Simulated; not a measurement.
# I6Y2Pt, a composed functional: a self-consistent calculation at fixed positions

Program: an electronic-structure code (development build), plane waves with its own PAW datasets. The cell is a crystal's, with a point defect. It was generated, and needn't be a real material.

## Input

Lengths are in Å, energies in eV and positions fractional. Keys for the starting density, mixing and convergence are left out.

```yaml
crystal:
  lattice:
    - [7.492378, 0.125707, 0.039309]
    - [-3.637324, 6.443464, -0.09232]
    - [-3.673356, 2.027912, 6.742008]
  atoms:
    - { symbol: I, position: [0.069997, 0.593052, 0.23872] }
    - { symbol: I, position: [0.410654, 0.244035, 0.235229] }
    - { symbol: I, position: [0.735386, 0.89792, 0.260853] }
    - { symbol: I, position: [0.925303, 0.428328, 0.752571] }
    - { symbol: I, position: [0.563529, 0.759199, 0.753863] }
    - { symbol: I, position: [0.246365, 0.07374, 0.768456] }
    - { symbol: "Y", position: [0.200878, 0.831141, 0.507651] }
    - { symbol: "Y", position: [0.82729, 0.153227, 0.494734] }
    - { symbol: Pt, position: [0.51832, 0.483515, 0.51548] }
kpoints:
  mp_grid: { grid: [3, 3, 3], shift: [0.5, 0.5, 0.0] }
magnetization:
  spin_polarized: false
scf:
  occupations: { method: fermi_dirac, width: 0.0205 }
  lower_state_search: "off"
hamiltonian:
  pseudopotentials: { kind: paw }
  xc: { exchange: b88, correlation: lda }
basis:
  ecutwfc: 420
```

## Result

- Free energy: -66049.6347 eV per cell, -7338.8483 eV per atom (its zero depends on the PAW datasets)
- Energy extrapolated to zero smearing: -66049.6347 eV per cell
- Valence electrons: 142
- k-points at the start of the run: 14
- Spin: not polarised

Electrons near each atom are the smooth valence density's integral over a sphere (radii in Å: I 1.40, Y 1.40, Pt 1.40). The spheres may overlap, only waves up to 11 Å⁻¹ are summed, and the values aren't ionic charges.

| Atom | Electrons |
|---|---|
| I 1 | 15.19 |
| I 2 | 15.17 |
| I 3 | 15.19 |
| I 4 | 15.17 |
| I 5 | 15.24 |
| I 6 | 15.16 |
| Y 7 | 8.88 |
| Y 8 | 8.78 |
| Pt 9 | 16.79 |

Long-wave Fourier components of the smooth valence density, as its integral over the cell times exp(-iG·r), in electrons:

| h k l | d, Å | Re | Im |
|---|---|---|---|
| 0 0 1 | 6.784 | -30.5 | 1.74 |
| 1 0 0 | 6.263 | -9.71 | -0.60 |
| 0 1 0 | 6.236 | -5.78 | 2.76 |
| 1 -1 -1 | 6.067 | -3.72 | 0.79 |
| 1 0 -1 | 5.534 | 5.53 | -3.58 |
| 1 -1 0 | 5.468 | 3.21 | -3.77 |
| 0 1 1 | 5.423 | 6.35 | -1.57 |
| 0 1 -1 | 4.053 | 5.90 | 0.14 |
| 1 0 1 | 4.023 | 10.9 | -5.13 |
| 1 -1 -2 | 3.942 | 10.6 | -0.99 |
| 1 1 0 | 3.808 | -13.0 | -2.74 |
| 2 -1 -1 | 3.744 | -12.1 | -10.1 |
| 1 -2 -1 | 3.698 | -5.42 | -6.88 |
| 1 -1 1 | 3.467 | -6.88 | -2.46 |

This state isn't known to be the ground state.
